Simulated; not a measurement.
# Cr2F6Rb2, PBE: a self-consistent calculation at fixed positions

Program: an electronic-structure code (development build), plane waves with its own PAW datasets. The cell is a known structure type with other elements put in, at an estimated volume. It was generated, and needn't be a real material.

## Input

Lengths are in Å, energies in eV and positions fractional. Keys for the starting density, mixing and convergence are left out.

```yaml
crystal:
  lattice:
    - [0.0, 4.24834461, 4.24834461]
    - [4.24834461, 0.0, 4.24834461]
    - [4.24834461, 4.24834461, 0.0]
  atoms:
    - { symbol: Cr, position: [0.0, 0.0, 0.0], spin: 4.0 }
    - { symbol: Cr, position: [0.5, 0.5, 0.5], spin: -4.0 }
    - { symbol: F, position: [0.75, 0.25, 0.25] }
    - { symbol: F, position: [0.25, 0.75, 0.75] }
    - { symbol: F, position: [0.25, 0.75, 0.25] }
    - { symbol: F, position: [0.75, 0.25, 0.75] }
    - { symbol: F, position: [0.25, 0.25, 0.75] }
    - { symbol: F, position: [0.75, 0.75, 0.25] }
    - { symbol: Rb, position: [0.25, 0.25, 0.25] }
    - { symbol: Rb, position: [0.75, 0.75, 0.75] }
kpoints:
  mp_grid: { grid: [4, 4, 4], shift: [0.0, 0.0, 0.0] }
magnetization:
  spin_polarized: true
scf:
  occupations: { method: fermi_dirac }
hamiltonian:
  pseudopotentials: { kind: paw }
  xc: pbe
basis:
  ecutwfc: 420
```

## Result

- Free energy: -18148.4697 eV per cell, -1814.8470 eV per atom (its zero depends on the PAW datasets)
- Energy extrapolated to zero smearing: -18148.4301 eV per cell
- Valence electrons: 88
- k-points at the start of the run: 8
- Spin: collinear
- Total spin moment of the cell: about -8.0 μB

Electrons near each atom are the smooth valence density's integral over a sphere (radii in Å: Cr 1.40, F 0.96, Rb 1.40). The spheres may overlap, only waves up to 11 Å⁻¹ are summed, and the values aren't ionic charges. The spin moments are the program's own, from other spheres that don't overlap.

| Atom | Electrons | Spin moment, μB |
|---|---|---|
| Cr 1 | 13.14 | -3.26 |
| Cr 2 | 13.14 | -3.26 |
| F 3 | 6.71 | -0.03 |
| F 4 | 6.71 | -0.03 |
| F 5 | 6.71 | -0.03 |
| F 6 | 6.71 | -0.03 |
| F 7 | 6.71 | -0.03 |
| F 8 | 6.71 | -0.03 |
| Rb 9 | 7.46 | 0.00 |
| Rb 10 | 7.46 | 0.00 |

Long-wave Fourier components of the smooth valence density, as the integral over the cell of the density times exp(-iG·r), in electrons:

| h k l | d, Å | Re | Im |
|---|---|---|---|
| 0 1 1 | 4.248 | 23.0 | 0.00 |
| 1 0 1 | 4.248 | 23.0 | 0.00 |
| 1 1 0 | 4.248 | 23.0 | 0.00 |
| 0 1 -1 | 3.004 | 16.1 | 0.00 |
| 1 0 -1 | 3.004 | 16.1 | 0.00 |
| 1 1 2 | 3.004 | 16.1 | 0.00 |
| 1 2 1 | 3.004 | 16.1 | 0.00 |
| 1 -1 0 | 3.004 | 16.1 | 0.00 |
| 2 1 1 | 3.004 | 16.1 | 0.00 |
| 0 0 2 | 2.453 | -18.7 | 0.00 |
| 0 2 0 | 2.453 | -18.7 | 0.00 |
| 2 0 0 | 2.453 | -18.7 | 0.00 |
| 2 2 2 | 2.453 | -18.7 | 0.00 |
| 0 2 2 | 2.124 | 44.2 | 0.00 |

This state isn't known to be the ground state.
